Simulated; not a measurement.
# BrI2NLi6, ωPBEh: a self-consistent calculation at fixed positions

Program: an electronic-structure code (development build), plane waves with its own PAW datasets. The cell matches entry 4004106 of the Crystallography Open Database, at 1.017 times its volume per atom.

## Input

Lengths are in Å, energies in eV and positions fractional. Keys for the starting density, mixing and convergence are left out.

```yaml
crystal:
  lattice:
    - [0.0, 4.657114, 4.657114]
    - [4.657114, 0.0, 4.657114]
    - [4.657114, 4.657114, 0.0]
  atoms:
    - { symbol: Br, position: [0.0, 0.0, 0.0] }
    - { symbol: I, position: [0.75, 0.75, 0.75] }
    - { symbol: I, position: [0.25, 0.25, 0.25] }
    - { symbol: "N", position: [0.5, 0.5, 0.5] }
    - { symbol: Li, position: [0.6834, 0.3166, 0.6834] }
    - { symbol: Li, position: [0.6834, 0.3166, 0.3166] }
    - { symbol: Li, position: [0.3166, 0.6834, 0.3166] }
    - { symbol: Li, position: [0.3166, 0.6834, 0.6834] }
    - { symbol: Li, position: [0.6834, 0.6834, 0.3166] }
    - { symbol: Li, position: [0.3166, 0.3166, 0.6834] }
kpoints:
  mp_grid: { grid: [2, 2, 2], shift: [0, 0, 0] }
magnetization:
  spin_polarized: false
scf:
  occupations: { method: fermi_dirac }
hamiltonian:
  pseudopotentials: { kind: paw }
  xc: wpbeh
basis:
  ecutwfc: 420
```

## Result

The hybrid ran on the mesh above. Its free energy and density were then corrected to a 4×4×4 mesh, by adding the change that a PBE run showed between the two meshes.

- Free energy: -19434.1961 eV per cell, -1943.4196 eV per atom (its zero depends on the PAW datasets)
- Valence electrons: 64
- k-points at the start of the run: 3
- Spin: not polarised

Electrons near each atom are the smooth valence density's integral over a sphere (radii in Å: Br 1.40, I 1.40, N 1.02, Li 1.40). The spheres may overlap, only waves up to 11 Å⁻¹ are summed, and the values aren't ionic charges.

| Atom | Electrons |
|---|---|
| Br 1 | 6.09 |
| I 2 | 15.09 |
| I 3 | 15.09 |
| N 4 | 5.18 |
| Li 5 | 3.45 |
| Li 6 | 3.45 |
| Li 7 | 3.45 |
| Li 8 | 3.45 |
| Li 9 | 3.45 |
| Li 10 | 3.45 |

Long-wave Fourier components of the smooth valence density, as its integral over the cell times exp(-iG·r), in electrons:

| h k l | d, Å | Re | Im |
|---|---|---|---|
| 0 0 1 | 5.378 | -5.33 | 0.00 |
| 0 1 0 | 5.378 | -5.33 | 0.00 |
| 1 0 0 | 5.378 | -5.33 | 0.00 |
| 1 1 1 | 5.378 | -5.33 | 0.00 |
| 0 1 1 | 4.657 | -11.2 | 0.00 |
| 1 0 1 | 4.657 | -11.2 | 0.00 |
| 1 1 0 | 4.657 | -11.2 | 0.00 |
| 0 1 -1 | 3.293 | 28.2 | 0.00 |
| 1 0 -1 | 3.293 | 28.2 | 0.00 |
| 1 1 2 | 3.293 | 28.2 | 0.00 |
| 1 2 1 | 3.293 | 28.2 | 0.00 |
| 1 -1 0 | 3.293 | 28.2 | 0.00 |
| 2 1 1 | 3.293 | 28.2 | 0.00 |
| 0 1 2 | 2.808 | -0.58 | 0.00 |

This state isn't known to be the ground state.
